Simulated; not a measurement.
# I6C2H2, r2SCAN: a self-consistent calculation at fixed positions

Program: an electronic-structure code (development build), plane waves with its own PAW datasets. The cell is strained, with displaced atoms. It was generated, and needn't be a real material.

## Input

Lengths are in Å, energies in eV and positions fractional. Keys for the starting density, mixing and convergence are left out.

```yaml
crystal:
  lattice:
    - [3.430304, 5.852112, -0.060406]
    - [-3.581081, 5.939163, -0.059778]
    - [-0.000692, -0.0765, 7.712853]
  atoms:
    - { symbol: I, position: [0.352666, 0.686684, 0.99833] }
    - { symbol: I, position: [0.320875, 0.068429, 0.490033] }
    - { symbol: I, position: [0.94465, 0.361757, 0.020516] }
    - { symbol: I, position: [0.636686, 0.318699, 0.496876] }
    - { symbol: I, position: [0.699192, 0.947296, 0.013461] }
    - { symbol: I, position: [0.054166, 0.648433, 0.506281] }
    - { symbol: C, position: [0.679842, 0.66387, 0.079853] }
    - { symbol: C, position: [0.344789, 0.340888, 0.60127] }
    - { symbol: H, position: [0.687307, 0.637309, 0.258302] }
    - { symbol: H, position: [0.316234, 0.362883, 0.734583] }
kpoints:
  mp_grid: { grid: [3, 3, 3], shift: [0.5, 0.0, 0.5] }
magnetization:
  spin_polarized: false
scf:
  occupations: { method: gaussian, width: 0.0308 }
  lower_state_search: "off"
hamiltonian:
  pseudopotentials: { kind: paw }
  xc: r2scan
basis:
  ecutwfc: 500
```

## Result

- Free energy: -45699.0765 eV per cell, -4569.9076 eV per atom (its zero depends on the PAW datasets)
- Energy extrapolated to zero smearing: -45699.0765 eV per cell
- Valence electrons: 112
- k-points at the start of the run: 14
- Spin: not polarised

Electrons near each atom are the smooth valence density's integral over a sphere (radii in Å: I 1.40, C 1.06, H 0.66). The spheres may overlap, only waves up to 11 Å⁻¹ are summed, and the values aren't ionic charges.

| Atom | Electrons |
|---|---|
| I 1 | 15.07 |
| I 2 | 15.12 |
| I 3 | 15.17 |
| I 4 | 15.15 |
| I 5 | 15.12 |
| I 6 | 15.08 |
| C 7 | 3.75 |
| C 8 | 3.98 |
| H 9 | 0.60 |
| H 10 | 0.92 |

Long-wave Fourier components of the smooth valence density, as its integral over the cell times exp(-iG·r), in electrons:

| h k l | d, Å | Re | Im |
|---|---|---|---|
| 0 0 1 | 7.712 | -0.06 | -3.37 |
| 0 1 0 | 6.093 | -7.55 | -0.46 |
| 1 0 0 | 5.959 | -5.70 | 0.40 |
| 1 1 0 | 5.893 | -5.16 | 3.29 |
| 0 1 -1 | 4.804 | -1.56 | 19.3 |
| 0 1 1 | 4.758 | 2.13 | 16.8 |
| 1 0 -1 | 4.740 | -3.22 | 18.1 |
| 1 1 -1 | 4.729 | 7.00 | -19.4 |
| 1 0 1 | 4.691 | 7.96 | 16.7 |
| 1 1 1 | 4.638 | -4.61 | -15.7 |
| 0 0 2 | 3.856 | 72.3 | -9.16 |
| 1 -1 0 | 3.505 | -23.4 | -1.52 |
| 1 2 0 | 3.465 | -29.6 | 3.56 |
| 2 1 0 | 3.391 | -20.3 | -0.25 |

This state isn't known to be the ground state.
